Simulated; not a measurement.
# Mg4F8, r2SCAN: a self-consistent calculation at fixed positions

Program: an electronic-structure code (development build), plane waves with its own PAW datasets. The cell is a slab in vacuum. It was generated, and needn't be a real material.

## Input

Lengths are in Å, energies in eV and positions fractional. Keys for the starting density, mixing and convergence are left out.

```yaml
crystal:
  lattice:
    - [4.760238, 0.0, 0.0]
    - [-0.095796, -4.671591, 0.0]
    - [0.0, 0.0, 20.93042316]
  atoms:
    - { symbol: Mg, position: [0.991572, 0.021755, 0.59389259] }
    - { symbol: Mg, position: [0.48377, 0.981895, 0.4797263] }
    - { symbol: Mg, position: [0.919463, 0.545486, 0.47981257] }
    - { symbol: Mg, position: [0.490933, 0.505185, 0.58143119] }
    - { symbol: F, position: [0.319244, 0.342119, 0.44022699] }
    - { symbol: F, position: [0.833406, 0.69115, 0.40610741] }
    - { symbol: F, position: [0.623359, 0.21045, 0.56537069] }
    - { symbol: F, position: [0.149498, 0.87052, 0.51633861] }
    - { symbol: F, position: [0.641977, 0.70163, 0.51042763] }
    - { symbol: F, position: [0.144191, 0.396003, 0.56102543] }
    - { symbol: F, position: [0.350817, 0.893022, 0.40730156] }
    - { symbol: F, position: [0.831844, 0.17916, 0.44103217] }
kpoints:
  mp_grid: { grid: [4, 4, 1], shift: [0.5, 0.0, 0.0] }
magnetization:
  spin_polarized: false
scf:
  occupations: { method: fermi_dirac }
  lower_state_search: "off"
hamiltonian:
  pseudopotentials: { kind: paw }
  xc: r2scan
efield:
  axis: 3
  dipole_correction: true
  amplitude: -0.123
basis:
  ecutwfc: 500
```

## Result

- Free energy: -14187.2671 eV per cell, -1182.2723 eV per atom (its zero depends on the PAW datasets)
- Energy extrapolated to zero smearing: -14187.1310 eV per cell
- Valence electrons: 96
- k-points at the start of the run: 8
- Spin: not polarised

Electrons near each atom are the smooth valence density's integral over a sphere (radii in Å: Mg 1.40, F 0.96). The spheres may overlap, only waves up to 11 Å⁻¹ are summed, and the values aren't ionic charges.

| Atom | Electrons |
|---|---|
| Mg 1 | 9.22 |
| Mg 2 | 11.66 |
| Mg 3 | 11.20 |
| Mg 4 | 11.36 |
| F 5 | 6.61 |
| F 6 | 6.61 |
| F 7 | 6.92 |
| F 8 | 6.85 |
| F 9 | 6.98 |
| F 10 | 6.84 |
| F 11 | 6.60 |
| F 12 | 6.70 |

Long-wave Fourier components of the smooth valence density, as its integral over the cell times exp(-iG·r), in electrons:

| h k l | d, Å | Re | Im |
|---|---|---|---|
| 0 0 1 | 20.930 | -87.6 | 1.37 |
| 0 0 2 | 10.465 | 65.5 | -1.90 |
| 0 0 3 | 6.977 | -36.5 | 1.39 |
| 0 0 4 | 5.233 | 8.93 | -0.14 |
| 1 0 0 | 4.759 | -1.96 | 2.57 |
| 0 1 0 | 4.672 | 1.15 | 1.90 |
| 1 0 1 | 4.641 | 2.97 | -1.85 |
| 1 0 -1 | 4.641 | 1.32 | -3.05 |
| 0 1 1 | 4.559 | 4.58 | -3.45 |
| 0 1 -1 | 4.559 | -5.89 | -0.19 |
| 1 0 2 | 4.332 | -4.12 | 1.48 |
| 1 0 -2 | 4.332 | -0.93 | 2.84 |
| 0 1 2 | 4.266 | -8.88 | 5.07 |
| 0 1 -2 | 4.266 | 7.87 | -1.22 |

This state isn't known to be the ground state.
